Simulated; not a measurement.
# CaS, a composed functional: a self-consistent calculation at fixed positions

Program: an electronic-structure code (development build), plane waves with its own PAW datasets. The cell is a known structure type with other elements put in, at an estimated volume. It was generated, and needn't be a real material.

## Input

Lengths are in Å, energies in eV and positions fractional. Keys for the starting density, mixing and convergence are left out.

```yaml
crystal:
  lattice:
    - [0.0, 2.792369, 2.792369]
    - [2.792369, 0.0, 2.792369]
    - [2.792369, 2.792369, 0.0]
  atoms:
    - { symbol: Ca, position: [0.0, 0.0, 0.0] }
    - { symbol: S, position: [0.5, 0.5, 0.5] }
kpoints:
  mp_grid: { grid: [3, 3, 3], shift: [0, 0, 0] }
magnetization:
  spin_polarized: false
scf:
  occupations: { method: fermi_dirac }
hamiltonian:
  pseudopotentials: { kind: paw }
  xc: { exchange: pbe, correlation: pbe, exx: { coeff: 0.147 } }
basis:
  ecutwfc: 420
```

## Result

The hybrid ran on the mesh above. Its free energy and density were then corrected to a 6×6×6 mesh, by adding the change that a PBE run showed between the two meshes.

- Free energy: -2724.3871 eV per cell, -1362.1936 eV per atom (its zero depends on the PAW datasets)
- Valence electrons: 16
- k-points at the start of the run: 4
- Spin: not polarised

Electrons near each atom are the smooth valence density's integral over a sphere (radii in Å: Ca 1.40, S 1.32). The spheres may overlap, only waves up to 11 Å⁻¹ are summed, and the values aren't ionic charges.

| Atom | Electrons |
|---|---|
| Ca 1 | 8.50 |
| S 2 | 5.46 |

Long-wave Fourier components of the smooth valence density, as its integral over the cell times exp(-iG·r), in electrons:

| h k l | d, Å | Re | Im |
|---|---|---|---|
| 0 0 1 | 3.224 | 2.89 | 0.00 |
| 0 1 0 | 3.224 | 2.89 | 0.00 |
| 1 0 0 | 3.224 | 2.89 | 0.00 |
| 1 1 1 | 3.224 | 2.89 | 0.00 |
| 0 1 1 | 2.792 | 7.65 | 0.00 |
| 1 0 1 | 2.792 | 7.65 | 0.00 |
| 1 1 0 | 2.792 | 7.65 | 0.00 |
| 0 1 -1 | 1.974 | 4.23 | 0.00 |
| 1 0 -1 | 1.974 | 4.23 | 0.00 |
| 1 1 2 | 1.974 | 4.23 | 0.00 |
| 1 2 1 | 1.974 | 4.23 | 0.00 |
| 1 -1 0 | 1.974 | 4.23 | 0.00 |
| 2 1 1 | 1.974 | 4.23 | 0.00 |
| 0 1 2 | 1.684 | 2.47 | 0.00 |

This state isn't known to be the ground state.
